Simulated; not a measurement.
# N3K3B, r2SCAN: a self-consistent calculation at fixed positions

Program: an electronic-structure code (development build), plane waves with its own PAW datasets. The cell is a known structure type with other elements put in, then strained and with its atoms displaced. It was generated, and needn't be a real material.

## Input

Lengths are in Å, energies in eV and positions fractional. Keys for the starting density, mixing and convergence are left out.

```yaml
crystal:
  lattice:
    - [3.851597, -0.095045, -0.061686]
    - [-0.095045, 3.878963, -0.001751]
    - [-0.142747, -0.004053, 9.138319]
  atoms:
    - { symbol: "N", position: [0.958218, 0.996834, 0.335053] }
    - { symbol: "N", position: [0.001843, 0.995198, 0.672661] }
    - { symbol: K, position: [0.517925, 0.517974, 0.282843] }
    - { symbol: K, position: [0.486627, 0.528411, 0.730712] }
    - { symbol: "N", position: [0.51687, 0.479976, 0.007356] }
    - { symbol: K, position: [0.961687, 0.002505, 0.99911] }
    - { symbol: B, position: [0.968642, 0.973623, 0.503085] }
kpoints:
  mp_grid: { grid: [5, 5, 2], shift: [0.0, 0.5, 0.5] }
magnetization:
  spin_polarized: false
scf:
  occupations: { method: fermi_dirac }
  lower_state_search: "off"
hamiltonian:
  pseudopotentials: { kind: paw }
  xc: r2scan
basis:
  ecutwfc: 500
```

## Result

- Free energy: -5934.2763 eV per cell, -847.7538 eV per atom (its zero depends on the PAW datasets)
- Energy extrapolated to zero smearing: -5934.0742 eV per cell
- Valence electrons: 45
- k-points at the start of the run: 25
- Spin: not polarised

Electrons near each atom are the smooth valence density's integral over a sphere (radii in Å: N 1.02, K 1.40, B 1.15). The spheres may overlap, only waves up to 11 Å⁻¹ are summed, and the values aren't ionic charges.

| Atom | Electrons |
|---|---|
| N 1 | 4.70 |
| N 2 | 4.68 |
| K 3 | 7.94 |
| K 4 | 7.92 |
| N 5 | 4.42 |
| K 6 | 7.91 |
| B 7 | 3.16 |

Long-wave Fourier components of the smooth valence density, as its integral over the cell times exp(-iG·r), in electrons:

| h k l | d, Å | Re | Im |
|---|---|---|---|
| 0 0 1 | 9.135 | 2.99 | 0.10 |
| 0 0 2 | 4.567 | -4.28 | 0.90 |
| 0 1 0 | 3.875 | -0.18 | 1.65 |
| 1 0 0 | 3.847 | -0.59 | 3.39 |
| 1 0 -1 | 3.586 | -3.64 | 0.57 |
| 0 1 -1 | 3.570 | -1.06 | -1.48 |
| 0 1 1 | 3.565 | -1.95 | -0.87 |
| 1 0 1 | 3.506 | 0.46 | 1.27 |
| 0 0 3 | 3.045 | 19.2 | -1.46 |
| 1 0 -2 | 2.989 | 9.78 | 1.68 |
| 0 1 -2 | 2.958 | 8.64 | -1.46 |
| 0 1 2 | 2.952 | 8.59 | -2.10 |
| 1 0 2 | 2.897 | 7.34 | 0.82 |
| 1 -1 0 | 2.800 | 24.3 | 2.36 |

This state isn't known to be the ground state.
